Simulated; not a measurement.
# P, a composed functional: a self-consistent calculation at fixed positions

Program: an electronic-structure code (development build), plane waves with its own PAW datasets. The system is an isolated atom, molecule or cluster in a periodic box.

## Input

Lengths are in Å, energies in eV and positions fractional. Keys for the starting density, mixing and convergence are left out.

```yaml
crystal:
  lattice:
    - [11.630303, 0.0, 0.0]
    - [0.0, 11.032574, 0.0]
    - [0.0, 0.0, 10.379992]
  atoms:
    - { symbol: P, position: [0.635517, 0.466147, 0.034873] }
kpoints:
  mp_grid: { grid: [1, 1, 1], shift: [0.0, 0.0, 0.0] }
magnetization:
  spin_polarized: false
scf:
  occupations: { method: fermi_dirac }
  lower_state_search: "off"
hamiltonian:
  pseudopotentials: { kind: paw }
  xc: { exchange: { rpw86: 0.2, pbe: 0.8 }, correlation: pbe }
basis:
  ecutwfc: 420
```

## Result

- Free energy: -753.4187 eV per cell, -753.4187 eV per atom (its zero depends on the PAW datasets)
- Energy extrapolated to zero smearing: -753.2107 eV per cell
- Valence electrons: 5
- k-points at the start of the run: 1
- Spin: not polarised

Electrons near each atom are the smooth valence density's integral over a sphere (radii in Å: P 1.39). The spheres may overlap, only waves up to 11 Å⁻¹ are summed, and the values aren't ionic charges.

| Atom | Electrons |
|---|---|
| P 1 | 3.68 |

Long-wave Fourier components of the smooth valence density, as its integral over the cell times exp(-iG·r), in electrons:

| h k l | d, Å | Re | Im |
|---|---|---|---|
| 1 0 0 | 11.630 | -3.05 | 3.48 |
| 0 1 0 | 11.033 | -4.48 | -0.97 |
| 0 0 1 | 10.380 | 4.43 | -0.98 |
| 1 1 0 | 8.004 | 3.41 | -2.53 |
| 1 -1 0 | 8.004 | 2.06 | -3.71 |
| 1 0 1 | 7.744 | -2.01 | 3.68 |
| 1 0 -1 | 7.744 | -3.39 | 2.48 |
| 0 1 1 | 7.560 | -4.17 | 0.03 |
| 0 1 -1 | 7.560 | -3.78 | -1.74 |
| 1 1 1 | 6.338 | 2.52 | -2.92 |
| 1 1 -1 | 6.338 | 3.52 | -1.57 |
| 1 -1 1 | 6.338 | 1.09 | -3.70 |
| 1 -1 -1 | 6.338 | 2.56 | -2.89 |
| 2 0 0 | 5.815 | -0.48 | -3.65 |

This state isn't known to be the ground state.
